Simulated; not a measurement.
# SnB2O6Zn, r2SCAN: a self-consistent calculation at fixed positions

Program: an electronic-structure code (development build), plane waves with its own PAW datasets. The cell is disordered. It was generated, and needn't be a real material.

## Input

Lengths are in Å, energies in eV and positions fractional. Keys for the starting density, mixing and convergence are left out.

```yaml
crystal:
  lattice:
    - [3.676718, 0.636057, 0.325154]
    - [0.125571, 5.181466, -0.609195]
    - [-0.013467, 0.442258, 5.177271]
  atoms:
    - { symbol: Sn, position: [0.006609, 0.023371, 0.140171] }
    - { symbol: B, position: [0.875046, 0.980356, 0.652786] }
    - { symbol: B, position: [0.841078, 0.416058, 0.869989] }
    - { symbol: O, position: [0.307779, 0.573605, 0.08152] }
    - { symbol: O, position: [0.419902, 0.286224, 0.286968] }
    - { symbol: O, position: [0.286469, 0.169966, 0.702169] }
    - { symbol: O, position: [0.490897, 0.940404, 0.418241] }
    - { symbol: O, position: [0.363586, 0.51554, 0.719986] }
    - { symbol: O, position: [0.582956, 0.790377, 0.900533] }
    - { symbol: Zn, position: [0.840418, 0.530999, 0.385039] }
kpoints:
  mp_grid: { grid: [5, 4, 4], shift: [0.5, 0.5, 0.0] }
magnetization:
  spin_polarized: false
scf:
  occupations: { method: cold, width: 0.0327 }
  lower_state_search: "off"
hamiltonian:
  pseudopotentials: { kind: paw }
  xc: r2scan
basis:
  ecutwfc: 500
```

## Result

- Free energy: -13062.6902 eV per cell, -1306.2690 eV per atom (its zero depends on the PAW datasets)
- Energy extrapolated to zero smearing: -13062.6903 eV per cell
- Valence electrons: 68
- k-points at the start of the run: 40
- Spin: not polarised

Electrons near each atom are the smooth valence density's integral over a sphere (radii in Å: Sn 1.40, B 1.15, O 0.95, Zn 1.40). The spheres may overlap, only waves up to 11 Å⁻¹ are summed, and the values aren't ionic charges.

| Atom | Electrons |
|---|---|
| Sn 1 | 12.06 |
| B 2 | 2.19 |
| B 3 | 2.18 |
| O 4 | 5.47 |
| O 5 | 5.48 |
| O 6 | 5.43 |
| O 7 | 5.51 |
| O 8 | 5.40 |
| O 9 | 5.49 |
| Zn 10 | 11.01 |

Long-wave Fourier components of the smooth valence density, as its integral over the cell times exp(-iG·r), in electrons:

| h k l | d, Å | Re | Im |
|---|---|---|---|
| 0 0 1 | 5.164 | 0.14 | -9.13 |
| 0 1 0 | 5.125 | -1.19 | -0.32 |
| 0 1 -1 | 3.734 | 5.98 | 5.13 |
| 1 0 0 | 3.662 | -3.09 | -3.32 |
| 0 1 1 | 3.549 | 3.27 | 1.85 |
| 1 1 0 | 3.283 | -3.13 | -4.01 |
| 1 0 1 | 3.149 | 7.94 | -12.1 |
| 1 1 1 | 2.852 | 12.7 | 0.04 |
| 1 0 -1 | 2.848 | -2.11 | 2.87 |
| 1 -1 0 | 2.747 | 9.34 | 0.52 |
| 1 1 -1 | 2.695 | 13.0 | 5.35 |
| 0 0 2 | 2.582 | -5.58 | 2.63 |
| 0 2 0 | 2.562 | 14.7 | -4.78 |
| 1 -1 1 | 2.541 | -0.05 | 12.9 |

This state isn't known to be the ground state.
